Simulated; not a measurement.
# Br6Y4N2, PBE: a self-consistent calculation at fixed positions

Program: an electronic-structure code (development build), plane waves with its own PAW datasets. The cell is a known structure type with other elements put in, then strained and with its atoms displaced. It was generated, and needn't be a real material.

## Input

Lengths are in Å, energies in eV and positions fractional. Keys for the starting density, mixing and convergence are left out.

```yaml
crystal:
  lattice:
    - [-0.019441, 4.08171, -0.091463]
    - [7.797037, -2.079293, -0.065628]
    - [-2.732473, 2.267022, -9.243624]
  atoms:
    - { symbol: Br, position: [0.755507, 0.665836, 0.116326] }
    - { symbol: Br, position: [0.207115, 0.360803, 0.904053] }
    - { symbol: Br, position: [0.928519, 0.622359, 0.734667] }
    - { symbol: Br, position: [0.08736, 0.372427, 0.266539] }
    - { symbol: Br, position: [0.598724, 0.829632, 0.491238] }
    - { symbol: Br, position: [0.341514, 0.184054, 0.535827] }
    - { symbol: "Y", position: [0.110751, 0.955999, 0.689775] }
    - { symbol: "Y", position: [0.884826, 0.042416, 0.292333] }
    - { symbol: "N", position: [0.568284, 0.983057, 0.85559] }
    - { symbol: "N", position: [0.454151, 0.010683, 0.178876] }
    - { symbol: "Y", position: [0.442379, 0.765844, 0.941121] }
    - { symbol: "Y", position: [0.607545, 0.240432, 0.05985] }
kpoints:
  mp_grid: { grid: [5, 3, 2], shift: [0.0, 0.0, 0.5] }
magnetization:
  spin_polarized: false
scf:
  occupations: { method: fermi_dirac }
  lower_state_search: "off"
hamiltonian:
  pseudopotentials: { kind: paw }
  xc: pbe
basis:
  ecutwfc: 420
```

## Result

- Free energy: -32881.2613 eV per cell, -2740.1051 eV per atom (its zero depends on the PAW datasets)
- Energy extrapolated to zero smearing: -32881.2613 eV per cell
- Valence electrons: 96
- k-points at the start of the run: 15
- Spin: not polarised

Electrons near each atom are the smooth valence density's integral over a sphere (radii in Å: Br 1.40, Y 1.40, N 1.02). The spheres may overlap, only waves up to 11 Å⁻¹ are summed, and the values aren't ionic charges.

| Atom | Electrons |
|---|---|
| Br 1 | 6.20 |
| Br 2 | 6.21 |
| Br 3 | 6.21 |
| Br 4 | 6.22 |
| Br 5 | 6.25 |
| Br 6 | 6.21 |
| Y 7 | 8.92 |
| Y 8 | 8.99 |
| N 9 | 4.81 |
| N 10 | 4.78 |
| Y 11 | 9.10 |
| Y 12 | 8.94 |

Long-wave Fourier components of the smooth valence density, as its integral over the cell times exp(-iG·r), in electrons:

| h k l | d, Å | Re | Im |
|---|---|---|---|
| 0 0 1 | 9.229 | 13.5 | -0.55 |
| 0 1 0 | 7.499 | 19.1 | 0.47 |
| 0 1 -1 | 6.785 | 3.98 | 0.87 |
| 0 1 1 | 5.176 | -18.8 | -0.55 |
| 0 0 2 | 4.614 | -2.87 | -2.41 |
| 0 1 -2 | 4.511 | -3.31 | 1.13 |
| 1 -1 1 | 3.939 | -2.26 | 2.91 |
| 1 0 0 | 3.873 | -6.53 | 1.24 |
| 0 2 -1 | 3.856 | -4.51 | 0.60 |
| 1 0 1 | 3.831 | -2.07 | 4.13 |
| 1 -1 0 | 3.759 | -1.52 | 3.74 |
| 0 2 0 | 3.749 | -1.13 | 1.77 |
| 0 1 2 | 3.528 | -7.08 | -1.09 |
| 1 -1 2 | 3.501 | -25.8 | 0.04 |

This state isn't known to be the ground state.
